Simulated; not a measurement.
# Sr8F16, PBE: a self-consistent calculation at fixed positions

Program: an electronic-structure code (development build), plane waves with its own PAW datasets. The cell is strained, with displaced atoms. It was generated, and needn't be a real material.

## Input

Lengths are in Å, energies in eV and positions fractional. Keys for the starting density, mixing and convergence are left out.

```yaml
crystal:
  lattice:
    - [-0.050436, 5.708361, 5.676901]
    - [8.449529, 0.044286, 2.71851]
    - [5.788324, 0.175594, -5.902931]
  atoms:
    - { symbol: Sr, position: [0.978576, 0.001209, 0.996758] }
    - { symbol: Sr, position: [0.479162, 0.021272, 0.976089] }
    - { symbol: Sr, position: [0.025857, 0.97461, 0.522087] }
    - { symbol: Sr, position: [0.985524, 0.489361, 0.248522] }
    - { symbol: Sr, position: [0.491967, 0.011006, 0.47144] }
    - { symbol: Sr, position: [0.524628, 0.486184, 0.256463] }
    - { symbol: Sr, position: [0.027671, 0.483294, 0.76097] }
    - { symbol: Sr, position: [0.528811, 0.490469, 0.759078] }
    - { symbol: F, position: [0.21773, 0.142876, 0.026665] }
    - { symbol: F, position: [0.772837, 0.105284, 0.09316] }
    - { symbol: F, position: [0.251375, 0.123792, 0.569153] }
    - { symbol: F, position: [0.242914, 0.628686, 0.298055] }
    - { symbol: F, position: [0.743597, 0.128062, 0.5683] }
    - { symbol: F, position: [0.750887, 0.629429, 0.301302] }
    - { symbol: F, position: [0.248033, 0.637116, 0.80963] }
    - { symbol: F, position: [0.757939, 0.608815, 0.800959] }
    - { symbol: F, position: [0.737666, 0.380897, 0.166719] }
    - { symbol: F, position: [0.240431, 0.382139, 0.184804] }
    - { symbol: F, position: [0.764737, 0.362167, 0.702239] }
    - { symbol: F, position: [0.748774, 0.870047, 0.445355] }
    - { symbol: F, position: [0.245059, 0.384927, 0.691403] }
    - { symbol: F, position: [0.236214, 0.864177, 0.432207] }
    - { symbol: F, position: [0.751911, 0.860038, 0.945804] }
    - { symbol: F, position: [0.253445, 0.882818, 0.928761] }
kpoints:
  mp_grid: { grid: [3, 3, 4], shift: [0.0, 0.0, 0.0] }
magnetization:
  spin_polarized: false
scf:
  occupations: { method: fermi_dirac }
  lower_state_search: "off"
hamiltonian:
  pseudopotentials: { kind: paw }
  xc: pbe
basis:
  ecutwfc: 420
```

## Result

- Free energy: -41335.7124 eV per cell, -1722.3213 eV per atom (its zero depends on the PAW datasets)
- Energy extrapolated to zero smearing: -41335.7124 eV per cell
- Valence electrons: 192
- k-points at the start of the run: 19
- Spin: not polarised

Electrons near each atom are the smooth valence density's integral over a sphere (radii in Å: Sr 1.40, F 0.96). The spheres may overlap, only waves up to 11 Å⁻¹ are summed, and the values aren't ionic charges.

| Atom | Electrons |
|---|---|
| Sr 1 | 8.13 |
| Sr 2 | 8.10 |
| Sr 3 | 8.15 |
| Sr 4 | 8.12 |
| Sr 5 | 8.06 |
| Sr 6 | 8.09 |
| Sr 7 | 8.19 |
| Sr 8 | 8.13 |
| F 9 | 6.75 |
| F 10 | 6.74 |
| F 11 | 6.74 |
| F 12 | 6.71 |
| F 13 | 6.73 |
| F 14 | 6.73 |
| F 15 | 6.75 |
| F 16 | 6.74 |
| F 17 | 6.75 |
| F 18 | 6.73 |
| F 19 | 6.74 |
| F 20 | 6.73 |
| F 21 | 6.75 |
| F 22 | 6.73 |
| F 23 | 6.73 |
| F 24 | 6.73 |

Long-wave Fourier components of the smooth valence density, as the integral over the cell of the density times exp(-iG·r), in electrons:

| h k l | d, Å | Re | Im |
|---|---|---|---|
| 0 1 1 | 7.003 | 0.16 | -1.55 |
| 1 0 -1 | 6.955 | -2.09 | 0.17 |
| 0 1 0 | 6.586 | -1.03 | -1.70 |
| 1 1 0 | 6.524 | 0.73 | -1.64 |
| 1 0 0 | 5.814 | 3.99 | 0.37 |
| 0 0 1 | 5.465 | 2.87 | 2.39 |
| 1 -1 -1 | 5.218 | 1.48 | 2.87 |
| 1 1 -1 | 4.440 | -2.68 | -2.07 |
| 0 2 1 | 4.327 | 1.79 | -1.22 |
| 1 -1 -2 | 4.130 | 0.57 | 2.32 |
| 1 1 1 | 3.977 | 2.04 | -2.56 |
| 1 2 0 | 3.968 | -0.30 | 4.98 |
| 2 0 -1 | 3.862 | -1.16 | 5.62 |
| 1 2 1 | 3.861 | -1.17 | -1.94 |

This state isn't known to be the ground state.
